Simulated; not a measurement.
# F2TeGd2, a composed functional: a self-consistent calculation at fixed positions

Program: an electronic-structure code (development build), plane waves with its own PAW datasets. The cell is a known structure type with other elements put in, at an estimated volume. It was generated, and needn't be a real material.

## Input

Lengths are in Å, energies in eV and positions fractional. Keys for the starting density, mixing and convergence are left out.

```yaml
crystal:
  lattice:
    - [0.0, 4.046224, 0.0]
    - [4.046224, 0.0, 0.0]
    - [2.023112, 2.023112, -6.399203]
  atoms:
    - { symbol: F, position: [0.25, 0.75, 0.5] }
    - { symbol: F, position: [0.75, 0.25, 0.5] }
    - { symbol: Te, position: [0.0, 0.0, 0.0] }
    - { symbol: Gd, position: [0.33933, 0.33933, 0.32134] }
    - { symbol: Gd, position: [0.66067, 0.66067, 0.67866] }
  symmetry: { detect: false, time_reversal: true }
kpoints:
  mp_grid: { grid: [5, 5, 3], shift: [0.0, 0.0, 0.5] }
magnetization:
  spin_polarized: false
scf:
  occupations: { method: gaussian, width: 0.0134 }
  lower_state_search: standard
hamiltonian:
  pseudopotentials: { kind: paw }
  xc: { exchange: r2scan, correlation: pbe }
basis:
  ecutwfc: 500
```

## Result

- Free energy: -27297.8855 eV per cell, -5459.5771 eV per atom (its zero depends on the PAW datasets)
- Valence electrons: 66
- Spin: not polarised

Electrons near each atom are the smooth valence density's integral over a sphere (radii in Å: F 0.96, Te 1.40, Gd 1.40). The spheres may overlap, only waves up to 11 Å⁻¹ are summed, and the values aren't ionic charges.

| Atom | Electrons |
|---|---|
| F 1 | 6.83 |
| F 2 | 6.83 |
| Te 3 | 14.19 |
| Gd 4 | 15.97 |
| Gd 5 | 15.97 |

Long-wave Fourier components of the smooth valence density, as its integral over the cell times exp(-iG·r), in electrons:

| h k l | d, Å | Re | Im |
|---|---|---|---|
| 0 0 1 | 6.399 | -12.6 | 0.00 |
| 0 1 0 | 3.858 | -2.04 | 0.01 |
| 0 1 1 | 3.858 | -2.04 | -0.01 |
| 1 0 0 | 3.858 | -2.04 | -0.01 |
| 1 0 1 | 3.858 | -2.04 | 0.01 |
| 0 0 2 | 3.200 | 7.28 | 0.00 |
| 0 1 2 | 2.936 | 30.1 | 0.04 |
| 0 1 -1 | 2.936 | 30.1 | -0.03 |
| 1 0 2 | 2.936 | 30.1 | -0.04 |
| 1 0 -1 | 2.936 | 30.1 | 0.03 |
| 1 1 1 | 2.861 | 18.8 | 0.00 |
| 1 -1 0 | 2.861 | 18.8 | -0.01 |
| 1 1 0 | 2.612 | 10.1 | 0.00 |
| 1 1 2 | 2.612 | 10.1 | 0.00 |

This state isn't known to be the ground state.
